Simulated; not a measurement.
# S2Pd4, PBE0: a self-consistent calculation at fixed positions

Program: an electronic-structure code (development build), plane waves with its own PAW datasets. The cell is a known structure type with other elements put in, then strained and with its atoms displaced. It was generated, and needn't be a real material.

## Input

Lengths are in Å, energies in eV and positions fractional. Keys for the starting density, mixing and convergence are left out.

```yaml
crystal:
  lattice:
    - [4.740473, 0.059016, 0.002968]
    - [0.059016, 4.913341, -0.021872]
    - [0.002968, -0.021872, 4.566531]
  atoms:
    - { symbol: S, position: [0.010772, 0.996326, 0.999085] }
    - { symbol: S, position: [0.506668, 0.503556, 0.473982] }
    - { symbol: Pd, position: [0.253906, 0.234743, 0.26052] }
    - { symbol: Pd, position: [0.249033, 0.739964, 0.73674] }
    - { symbol: Pd, position: [0.737276, 0.757131, 0.249587] }
    - { symbol: Pd, position: [0.744507, 0.220276, 0.789705] }
kpoints:
  mp_grid: { grid: [2, 2, 2], shift: [0, 0, 0] }
magnetization:
  spin_polarized: false
scf:
  occupations: { method: fermi_dirac, width: 0.0143 }
hamiltonian:
  pseudopotentials: { kind: paw }
  xc: pbe0
basis:
  ecutwfc: 420
```

## Result

The hybrid ran on the mesh above. Its free energy and density were then corrected to a 4×4×4 mesh, by adding the change that a PBE run showed between the two meshes.

- Free energy: -29701.8322 eV per cell, -4950.3054 eV per atom (its zero depends on the PAW datasets)
- Valence electrons: 84
- k-points at the start of the run: 8
- Spin: not polarised

Electrons near each atom are the smooth valence density's integral over a sphere (radii in Å: S 1.32, Pd 1.40). The spheres may overlap, only waves up to 11 Å⁻¹ are summed, and the values aren't ionic charges.

| Atom | Electrons |
|---|---|
| S 1 | 7.06 |
| S 2 | 6.74 |
| Pd 3 | 17.80 |
| Pd 4 | 17.79 |
| Pd 5 | 17.83 |
| Pd 6 | 17.73 |

Long-wave Fourier components of the smooth valence density, as its integral over the cell times exp(-iG·r), in electrons:

| h k l | d, Å | Re | Im |
|---|---|---|---|
| 0 1 0 | 4.912 | 3.98 | 0.51 |
| 1 0 0 | 4.739 | -2.01 | -0.15 |
| 0 0 1 | 4.566 | 1.52 | -1.14 |
| 1 1 0 | 3.453 | 6.08 | 1.98 |
| 1 -1 0 | 3.370 | 6.16 | 2.37 |
| 0 1 -1 | 3.360 | 7.17 | -3.52 |
| 0 1 1 | 3.329 | 6.19 | -3.01 |
| 1 0 1 | 3.291 | 6.23 | 6.13 |
| 1 0 -1 | 3.286 | 5.49 | 3.15 |
| 1 1 -1 | 2.762 | 6.67 | -41.7 |
| 1 1 1 | 2.747 | -1.80 | 42.8 |
| 1 -1 1 | 2.721 | -4.54 | -42.2 |
| 1 -1 -1 | 2.702 | -0.25 | 42.5 |
| 0 2 0 | 2.456 | -34.3 | -5.77 |

This state isn't known to be the ground state.
